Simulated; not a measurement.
# TbNiSb, PBEsol: a self-consistent calculation at fixed positions

Program: an electronic-structure code (development build), plane waves with its own PAW datasets. The cell is a known structure type with other elements put in, at an estimated volume. It was generated, and needn't be a real material.

## Input

Lengths are in Å, energies in eV and positions fractional. Keys for the starting density, mixing and convergence are left out.

```yaml
crystal:
  lattice:
    - [0.0, 3.190616, 3.190616]
    - [3.190616, 0.0, 3.190616]
    - [3.190616, 3.190616, 0.0]
  atoms:
    - { symbol: Tb, position: [0.5, 0.5, 0.5] }
    - { symbol: Ni, position: [0.25, 0.25, 0.25] }
    - { symbol: Sb, position: [0.0, 0.0, 0.0] }
kpoints:
  mp_grid: { grid: [5, 5, 5], shift: [0.0, 0.0, 0.0] }
magnetization:
  spin_polarized: false
scf:
  occupations: { method: fermi_dirac, width: 0.1298 }
  lower_state_search: "off"
hamiltonian:
  pseudopotentials: { kind: paw }
  xc: pbesol
basis:
  ecutwfc: 420
```

## Result

- Free energy: -22047.9372 eV per cell, -7349.3124 eV per atom (its zero depends on the PAW datasets)
- Energy extrapolated to zero smearing: -22047.3538 eV per cell
- Valence electrons: 52
- k-points at the start of the run: 10
- Spin: not polarised

Electrons near each atom are the smooth valence density's integral over a sphere (radii in Å: Tb 1.40, Ni 1.38, Sb 1.40). The spheres may overlap, only waves up to 11 Å⁻¹ are summed, and the values aren't ionic charges.

| Atom | Electrons |
|---|---|
| Tb 1 | 16.98 |
| Ni 2 | 17.70 |
| Sb 3 | 13.24 |

Long-wave Fourier components of the smooth valence density, as its integral over the cell times exp(-iG·r), in electrons:

| h k l | d, Å | Re | Im |
|---|---|---|---|
| 0 0 1 | 3.684 | -3.01 | -14.9 |
| 0 1 0 | 3.684 | -3.01 | -14.9 |
| 1 0 0 | 3.684 | -3.01 | -14.9 |
| 1 1 1 | 3.684 | -3.01 | 14.9 |
| 0 1 1 | 3.191 | 7.47 | 0.00 |
| 1 0 1 | 3.191 | 7.47 | 0.00 |
| 1 1 0 | 3.191 | 7.47 | 0.00 |
| 0 1 -1 | 2.256 | 27.1 | 0.00 |
| 1 0 -1 | 2.256 | 27.1 | 0.00 |
| 1 1 2 | 2.256 | 27.1 | 0.00 |
| 1 -1 0 | 2.256 | 27.1 | 0.00 |
| 1 2 1 | 2.256 | 27.1 | 0.00 |
| 2 1 1 | 2.256 | 27.1 | 0.00 |
| 0 1 2 | 1.924 | -1.75 | 10.1 |

This state isn't known to be the ground state.
